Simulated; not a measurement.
# Br2N2Hf2, revPBE: a self-consistent calculation at fixed positions

Program: an electronic-structure code (development build), plane waves with its own PAW datasets. The cell is strained, with displaced atoms. It was generated, and needn't be a real material.

## Input

Lengths are in Å, energies in eV and positions fractional. Keys for the starting density, mixing and convergence are left out.

```yaml
crystal:
  lattice:
    - [4.056797, -0.007544, -0.008189]
    - [-0.006526, 3.498599, -0.001323]
    - [-0.017196, -0.003213, 8.469316]
  atoms:
    - { symbol: Br, position: [0.260796, 0.178941, 0.341695] }
    - { symbol: Br, position: [0.754545, 0.743308, 0.665718] }
    - { symbol: "N", position: [0.235967, 0.257514, 0.949784] }
    - { symbol: "N", position: [0.755388, 0.722684, 0.037373] }
    - { symbol: Hf, position: [0.233118, 0.725314, 0.098675] }
    - { symbol: Hf, position: [0.739587, 0.228648, 0.897583] }
kpoints:
  mp_grid: { grid: [5, 5, 2], shift: [0.0, 0.5, 0.5] }
magnetization:
  spin_polarized: false
scf:
  occupations: { method: fermi_dirac }
  lower_state_search: "off"
hamiltonian:
  pseudopotentials: { kind: paw }
  xc: revpbe
basis:
  ecutwfc: 420
```

## Result

- Free energy: -37815.1451 eV per cell, -6302.5242 eV per atom (its zero depends on the PAW datasets)
- Energy extrapolated to zero smearing: -37815.1451 eV per cell
- Valence electrons: 76
- k-points at the start of the run: 25
- Spin: not polarised

Electrons near each atom are the smooth valence density's integral over a sphere (radii in Å: Br 1.40, N 1.02, Hf 1.40). The spheres may overlap, only waves up to 11 Å⁻¹ are summed, and the values aren't ionic charges.

| Atom | Electrons |
|---|---|
| Br 1 | 6.17 |
| Br 2 | 6.21 |
| N 3 | 5.13 |
| N 4 | 5.16 |
| Hf 5 | 24.39 |
| Hf 6 | 24.47 |

Long-wave Fourier components of the smooth valence density, as its integral over the cell times exp(-iG·r), in electrons:

| h k l | d, Å | Re | Im |
|---|---|---|---|
| 0 0 1 | 8.469 | 42.0 | 1.00 |
| 0 0 2 | 4.235 | 15.7 | 1.10 |
| 1 0 0 | 4.057 | 1.18 | 0.11 |
| 1 0 -1 | 3.664 | 28.5 | 1.59 |
| 1 0 1 | 3.653 | -25.9 | -1.51 |
| 0 1 0 | 3.499 | 0.21 | 0.25 |
| 0 1 -1 | 3.234 | -19.7 | -1.65 |
| 0 1 1 | 3.233 | 16.0 | 2.02 |
| 1 0 -2 | 2.935 | 24.8 | 2.22 |
| 1 0 2 | 2.924 | -23.4 | -3.55 |
| 0 0 3 | 2.823 | -0.91 | -0.18 |
| 0 1 -2 | 2.698 | -38.9 | -4.93 |
| 0 1 2 | 2.696 | 36.4 | 6.21 |
| 1 -1 0 | 2.654 | -21.4 | 0.42 |

This state isn't known to be the ground state.
